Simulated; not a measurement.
# I6PtRb2, PBE: a self-consistent calculation at fixed positions

Program: an electronic-structure code (development build), plane waves with its own PAW datasets. The cell is a known structure type with other elements put in, then strained and with its atoms displaced. It was generated, and needn't be a real material.

## Input

Lengths are in Å, energies in eV and positions fractional. Keys for the starting density, mixing and convergence are left out.

```yaml
crystal:
  lattice:
    - [-0.121645, 5.389333, 5.445595]
    - [5.191569, -0.039625, 5.363575]
    - [5.294751, 5.410495, -0.142808]
  atoms:
    - { symbol: I, position: [0.732735, 0.295015, 0.239722] }
    - { symbol: I, position: [0.232494, 0.773467, 0.215735] }
    - { symbol: I, position: [0.269289, 0.724837, 0.758669] }
    - { symbol: I, position: [0.736835, 0.270691, 0.756321] }
    - { symbol: I, position: [0.241685, 0.223382, 0.776007] }
    - { symbol: I, position: [0.757143, 0.722436, 0.248596] }
    - { symbol: Pt, position: [0.975794, 0.046592, 0.978826] }
    - { symbol: Rb, position: [0.293794, 0.231226, 0.216957] }
    - { symbol: Rb, position: [0.754892, 0.754873, 0.722219] }
kpoints:
  mp_grid: { grid: [3, 3, 3], shift: [0.0, 0.0, 0.5] }
magnetization:
  spin_polarized: false
scf:
  occupations: { method: fermi_dirac }
  lower_state_search: "off"
hamiltonian:
  pseudopotentials: { kind: paw }
  xc: pbe
basis:
  ecutwfc: 420
```

## Result

- Free energy: -64140.4354 eV per cell, -7126.7150 eV per atom (its zero depends on the PAW datasets)
- Energy extrapolated to zero smearing: -64140.3928 eV per cell
- Valence electrons: 138
- k-points at the start of the run: 14
- Spin: not polarised

Electrons near each atom are the smooth valence density's integral over a sphere (radii in Å: I 1.40, Pt 1.40, Rb 1.40). The spheres may overlap, only waves up to 11 Å⁻¹ are summed, and the values aren't ionic charges.

| Atom | Electrons |
|---|---|
| I 1 | 15.10 |
| I 2 | 15.12 |
| I 3 | 15.07 |
| I 4 | 15.19 |
| I 5 | 15.20 |
| I 6 | 15.07 |
| Pt 7 | 17.08 |
| Rb 8 | 7.45 |
| Rb 9 | 7.45 |

Long-wave Fourier components of the smooth valence density, as the integral over the cell of the density times exp(-iG·r), in electrons:

| h k l | d, Å | Re | Im |
|---|---|---|---|
| 0 0 1 | 6.335 | 24.1 | 2.25 |
| 1 0 0 | 6.304 | 12.4 | 2.70 |
| 0 1 0 | 6.175 | 9.88 | -4.03 |
| 1 1 1 | 6.116 | 17.5 | 0.11 |
| 1 1 0 | 5.472 | 30.2 | -8.73 |
| 1 0 1 | 5.419 | 29.7 | -3.52 |
| 0 1 1 | 5.301 | 29.9 | -2.75 |
| 1 0 -1 | 3.889 | -1.20 | -4.86 |
| 0 1 -1 | 3.873 | -1.33 | -9.10 |
| 2 1 1 | 3.829 | -0.51 | -6.36 |
| 1 -1 0 | 3.797 | -0.73 | -7.30 |
| 1 1 2 | 3.782 | -0.34 | 3.28 |
| 1 2 1 | 3.730 | 0.11 | -8.08 |
| 1 1 -1 | 3.335 | 14.2 | -4.37 |

This state isn't known to be the ground state.
